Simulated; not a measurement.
# Bi2Ba2O6, PBE: a self-consistent calculation at fixed positions

Program: an electronic-structure code (development build), plane waves with its own PAW datasets. The cell matches entry 1541112 of the Crystallography Open Database, at 1.036 times its volume per atom.

## Input

Lengths are in Å, energies in eV and positions fractional. Keys for the starting density, mixing and convergence are left out.

```yaml
crystal:
  lattice:
    - [0.0, 6.218224, 0.0]
    - [3.119717, -3.109112, 4.390936]
    - [3.144853, 3.109112, -4.390936]
  atoms:
    - { symbol: Bi, position: [0.0, 0.0, 0.0] }
    - { symbol: Bi, position: [0.5, 0.5, 0.5] }
    - { symbol: Ba, position: [0.2487, 0.7516, 0.2542] }
    - { symbol: Ba, position: [0.7513, 0.2484, 0.7458] }
    - { symbol: O, position: [0.2247, 0.2284, 0.2938] }
    - { symbol: O, position: [0.2901, 0.7716, 0.7062] }
    - { symbol: O, position: [0.7753, 0.7716, 0.7062] }
    - { symbol: O, position: [0.7099, 0.2284, 0.2938] }
    - { symbol: O, position: [0.2604, 0.321, 0.8002] }
    - { symbol: O, position: [0.7396, 0.679, 0.1998] }
kpoints:
  mp_grid: { grid: [4, 4, 4], shift: [0.0, 0.5, 0.0] }
magnetization:
  spin_polarized: false
scf:
  occupations: { method: fermi_dirac }
  lower_state_search: "off"
hamiltonian:
  pseudopotentials: { kind: paw }
  xc: pbe
basis:
  ecutwfc: 420
```

## Result

- Free energy: -40100.0136 eV per cell, -4010.0014 eV per atom (its zero depends on the PAW datasets)
- Energy extrapolated to zero smearing: -40100.0059 eV per cell
- Valence electrons: 86
- k-points at the start of the run: 20
- Spin: not polarised

Electrons near each atom are the smooth valence density's integral over a sphere (radii in Å: Bi 1.40, Ba 1.40, O 0.95). The spheres may overlap, only waves up to 11 Å⁻¹ are summed, and the values aren't ionic charges.

| Atom | Electrons |
|---|---|
| Bi 1 | 12.70 |
| Bi 2 | 13.03 |
| Ba 3 | 7.34 |
| Ba 4 | 7.34 |
| O 5 | 5.62 |
| O 6 | 5.62 |
| O 7 | 5.62 |
| O 8 | 5.62 |
| O 9 | 5.62 |
| O 10 | 5.62 |

Long-wave Fourier components of the smooth valence density, as its integral over the cell times exp(-iG·r), in electrons:

| h k l | d, Å | Re | Im |
|---|---|---|---|
| 0 0 1 | 5.107 | -2.92 | 0.00 |
| 0 1 0 | 5.093 | -1.63 | 0.00 |
| 1 -1 1 | 5.075 | -1.60 | 0.00 |
| 1 0 0 | 5.075 | -1.60 | 0.00 |
| 1 0 1 | 4.413 | 19.7 | 0.00 |
| 1 -1 0 | 4.413 | 19.7 | 0.00 |
| 0 1 -1 | 4.391 | 18.6 | 0.00 |
| 0 1 1 | 3.132 | 11.9 | 0.00 |
| 1 0 -1 | 3.116 | 14.9 | 0.00 |
| 1 -1 2 | 3.116 | 14.9 | 0.00 |
| 1 1 0 | 3.110 | 15.1 | 0.00 |
| 1 -2 1 | 3.110 | 15.1 | 0.00 |
| 2 -1 1 | 3.109 | 14.2 | 0.00 |
| 1 0 2 | 2.667 | 6.37 | 0.00 |

This state isn't known to be the ground state.
